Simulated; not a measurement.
# Ga4Au4Ca4, a composed functional: a self-consistent calculation at fixed positions

Program: an electronic-structure code (development build), plane waves with its own PAW datasets. The cell is strained, with displaced atoms. It was generated, and needn't be a real material.

## Input

Lengths are in Å, energies in eV and positions fractional. Keys for the starting density, mixing and convergence are left out.

```yaml
crystal:
  lattice:
    - [7.407053, 0.048494, -0.009944]
    - [0.030247, 4.656988, 0.001861]
    - [-0.01056, 0.003169, 7.848327]
  atoms:
    - { symbol: Ga, position: [0.223471, 0.267018, 0.06693] }
    - { symbol: Ga, position: [0.305228, 0.759868, 0.55223] }
    - { symbol: Ga, position: [0.711015, 0.301266, 0.428554] }
    - { symbol: Ga, position: [0.851108, 0.748815, 0.907885] }
    - { symbol: Au, position: [0.312503, 0.234375, 0.423553] }
    - { symbol: Au, position: [0.18467, 0.673807, 0.907511] }
    - { symbol: Au, position: [0.785522, 0.283414, 0.135633] }
    - { symbol: Au, position: [0.689938, 0.746027, 0.596069] }
    - { symbol: Ca, position: [0.997382, 0.233775, 0.715519] }
    - { symbol: Ca, position: [0.519358, 0.766407, 0.180428] }
    - { symbol: Ca, position: [0.50653, 0.258919, 0.788921] }
    - { symbol: Ca, position: [0.964324, 0.751302, 0.301852] }
kpoints:
  mp_grid: { grid: [3, 4, 3], shift: [0.0, 0.0, 0.0] }
magnetization:
  spin_polarized: false
scf:
  occupations: { method: fermi_dirac }
  lower_state_search: "off"
hamiltonian:
  pseudopotentials: { kind: paw }
  xc: { exchange: { rpw86: 0.79, b88: 0.21 }, correlation: pbe }
basis:
  ecutwfc: 420
```

## Result

- Free energy: -75457.8068 eV per cell, -6288.1506 eV per atom (its zero depends on the PAW datasets)
- Energy extrapolated to zero smearing: -75457.6994 eV per cell
- Valence electrons: 168
- k-points at the start of the run: 19
- Spin: not polarised

Electrons near each atom are the smooth valence density's integral over a sphere (radii in Å: Ga 1.40, Au 1.40, Ca 1.40). The spheres may overlap, only waves up to 11 Å⁻¹ are summed, and the values aren't ionic charges.

| Atom | Electrons |
|---|---|
| Ga 1 | 12.13 |
| Ga 2 | 12.06 |
| Ga 3 | 12.26 |
| Ga 4 | 12.07 |
| Au 5 | 17.87 |
| Au 6 | 18.02 |
| Au 7 | 17.93 |
| Au 8 | 17.91 |
| Ca 9 | 8.48 |
| Ca 10 | 8.42 |
| Ca 11 | 8.45 |
| Ca 12 | 8.47 |

Long-wave Fourier components of the smooth valence density, as its integral over the cell times exp(-iG·r), in electrons:

| h k l | d, Å | Re | Im |
|---|---|---|---|
| 0 0 1 | 7.848 | -3.83 | -0.55 |
| 1 0 0 | 7.407 | -0.29 | 2.84 |
| 1 0 -1 | 5.394 | 17.0 | -6.71 |
| 1 0 1 | 5.379 | 27.7 | -0.57 |
| 0 1 0 | 4.657 | -12.1 | -0.74 |
| 0 1 1 | 4.006 | -31.0 | 0.55 |
| 0 1 -1 | 4.003 | 16.7 | 1.72 |
| 1 1 0 | 3.966 | -5.27 | 4.24 |
| 0 0 2 | 3.924 | 20.6 | 0.09 |
| 1 -1 0 | 3.919 | -0.49 | -6.53 |
| 2 0 0 | 3.703 | -45.4 | 5.20 |
| 1 1 -1 | 3.541 | 10.4 | 16.2 |
| 1 1 1 | 3.538 | -4.33 | 9.47 |
| 1 -1 -1 | 3.509 | -4.24 | -0.49 |

This state isn't known to be the ground state.
